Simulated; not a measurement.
# Se4Na3K4, r2SCAN: a self-consistent calculation at fixed positions

Program: an electronic-structure code (development build), plane waves with its own PAW datasets. The cell is a crystal's, with a point defect. It was generated, and needn't be a real material.

## Input

Lengths are in Å, energies in eV and positions fractional. Keys for the starting density, mixing and convergence are left out.

```yaml
crystal:
  lattice:
    - [7.701289, 0.174568, 0.183463]
    - [0.104291, 4.762151, 0.093972]
    - [0.196842, 0.168768, 8.084964]
  atoms:
    - { symbol: Se, position: [0.21968, 0.232769, 0.371938] }
    - { symbol: Se, position: [0.267485, 0.754437, 0.892823] }
    - { symbol: Se, position: [0.702245, 0.231564, 0.107692] }
    - { symbol: Se, position: [0.786069, 0.754956, 0.627719] }
    - { symbol: Na, position: [0.384698, 0.272346, 0.055257] }
    - { symbol: Na, position: [0.143056, 0.762603, 0.595456] }
    - { symbol: Na, position: [0.811382, 0.230071, 0.433624] }
    - { symbol: K, position: [0.494429, 0.274603, 0.679788] }
    - { symbol: K, position: [0.009547, 0.750085, 0.188434] }
    - { symbol: K, position: [0.963607, 0.281026, 0.813475] }
    - { symbol: K, position: [0.507064, 0.719761, 0.318455] }
kpoints:
  mp_grid: { grid: [3, 4, 3], shift: [0.5, 0.0, 0.0] }
magnetization:
  spin_polarized: false
scf:
  occupations: { method: fermi_dirac }
  lower_state_search: "off"
hamiltonian:
  pseudopotentials: { kind: paw }
  xc: r2scan
basis:
  ecutwfc: 500
```

## Result

- Free energy: -32560.0584 eV per cell, -2960.0053 eV per atom (its zero depends on the PAW datasets)
- Energy extrapolated to zero smearing: -32559.9318 eV per cell
- Valence electrons: 127
- k-points at the start of the run: 19
- Spin: not polarised

Electrons near each atom are the smooth valence density's integral over a sphere (radii in Å: Se 1.40, Na 1.40, K 1.40). The spheres may overlap, only waves up to 11 Å⁻¹ are summed, and the values aren't ionic charges.

| Atom | Electrons |
|---|---|
| Se 1 | 15.04 |
| Se 2 | 15.05 |
| Se 3 | 15.03 |
| Se 4 | 15.07 |
| Na 5 | 8.45 |
| Na 6 | 8.40 |
| Na 7 | 8.36 |
| K 8 | 7.86 |
| K 9 | 7.87 |
| K 10 | 7.88 |
| K 11 | 7.88 |

Long-wave Fourier components of the smooth valence density, as its integral over the cell times exp(-iG·r), in electrons:

| h k l | d, Å | Re | Im |
|---|---|---|---|
| 0 0 1 | 8.073 | -4.67 | -1.66 |
| 1 0 0 | 7.689 | 2.04 | -3.63 |
| 1 0 1 | 5.703 | -9.00 | -1.02 |
| 1 0 -1 | 5.442 | -10.1 | -11.9 |
| 0 1 0 | 4.756 | 0.77 | -7.23 |
| 0 1 1 | 4.169 | -23.5 | -8.27 |
| 1 1 0 | 4.125 | 11.2 | 11.4 |
| 0 0 2 | 4.037 | 1.06 | -6.09 |
| 0 1 -1 | 4.029 | 20.0 | -4.10 |
| 1 -1 0 | 3.969 | -6.45 | -9.49 |
| 2 0 0 | 3.845 | -28.3 | 3.46 |
| 1 1 1 | 3.764 | 18.5 | 8.90 |
| 1 0 2 | 3.645 | 30.2 | 1.10 |
| 1 1 -1 | 3.589 | 20.6 | 4.63 |

This state isn't known to be the ground state.
